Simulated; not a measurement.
# MnN, PBE: a self-consistent calculation at fixed positions

Program: an electronic-structure code (development build), plane waves with its own PAW datasets. The cell is a known structure type with other elements put in, at an estimated volume. It was generated, and needn't be a real material.

## Input

Lengths are in Å, energies in eV and positions fractional. Keys for the starting density, mixing and convergence are left out.

```yaml
crystal:
  lattice:
    - [0.0, 2.13534455, 2.13534455]
    - [2.13534455, 0.0, 2.13534455]
    - [2.13534455, 2.13534455, 0.0]
  atoms:
    - { symbol: Mn, position: [0.0, 0.0, 0.0], spin: 4.0 }
    - { symbol: "N", position: [0.5, 0.5, 0.5] }
kpoints:
  mp_grid: { grid: [7, 7, 7], shift: [0.0, 0.0, 0.0] }
magnetization:
  spin_polarized: true
scf:
  occupations: { method: fermi_dirac }
hamiltonian:
  pseudopotentials: { kind: paw }
  xc: pbe
basis:
  ecutwfc: 420
```

## Result

- Free energy: -4283.1335 eV per cell, -2141.5668 eV per atom (its zero depends on the PAW datasets)
- Energy extrapolated to zero smearing: -4283.1125 eV per cell
- Valence electrons: 20
- k-points at the start of the run: 20
- Spin: collinear
- Total spin moment of the cell: about 3.3 μB

Electrons near each atom are the smooth valence density's integral over a sphere (radii in Å: Mn 1.40, N 1.02). The spheres may overlap, only waves up to 11 Å⁻¹ are summed, and the values aren't ionic charges. The spin moments are the program's own, from other spheres that don't overlap.

| Atom | Electrons | Spin moment, μB |
|---|---|---|
| Mn 1 | 14.69 | 3.00 |
| N 2 | 4.86 | 0.02 |

Long-wave Fourier components of the smooth valence density, as its integral over the cell times exp(-iG·r), in electrons:

| h k l | d, Å | Re | Im |
|---|---|---|---|
| 0 0 1 | 2.466 | 6.23 | 0.00 |
| 0 1 0 | 2.466 | 6.23 | 0.00 |
| 1 0 0 | 2.466 | 6.23 | 0.00 |
| 1 1 1 | 2.466 | 6.23 | 0.00 |
| 0 1 1 | 2.135 | 10.3 | 0.00 |
| 1 0 1 | 2.135 | 10.3 | 0.00 |
| 1 1 0 | 2.135 | 10.3 | 0.00 |
| 0 1 -1 | 1.510 | 6.31 | 0.00 |
| 1 0 -1 | 1.510 | 6.31 | 0.00 |
| 1 1 2 | 1.510 | 6.31 | 0.00 |
| 1 -1 0 | 1.510 | 6.31 | 0.00 |
| 1 2 1 | 1.510 | 6.31 | 0.00 |
| 2 1 1 | 1.510 | 6.31 | 0.00 |
| 0 1 2 | 1.288 | 3.39 | 0.00 |

This state isn't known to be the ground state.
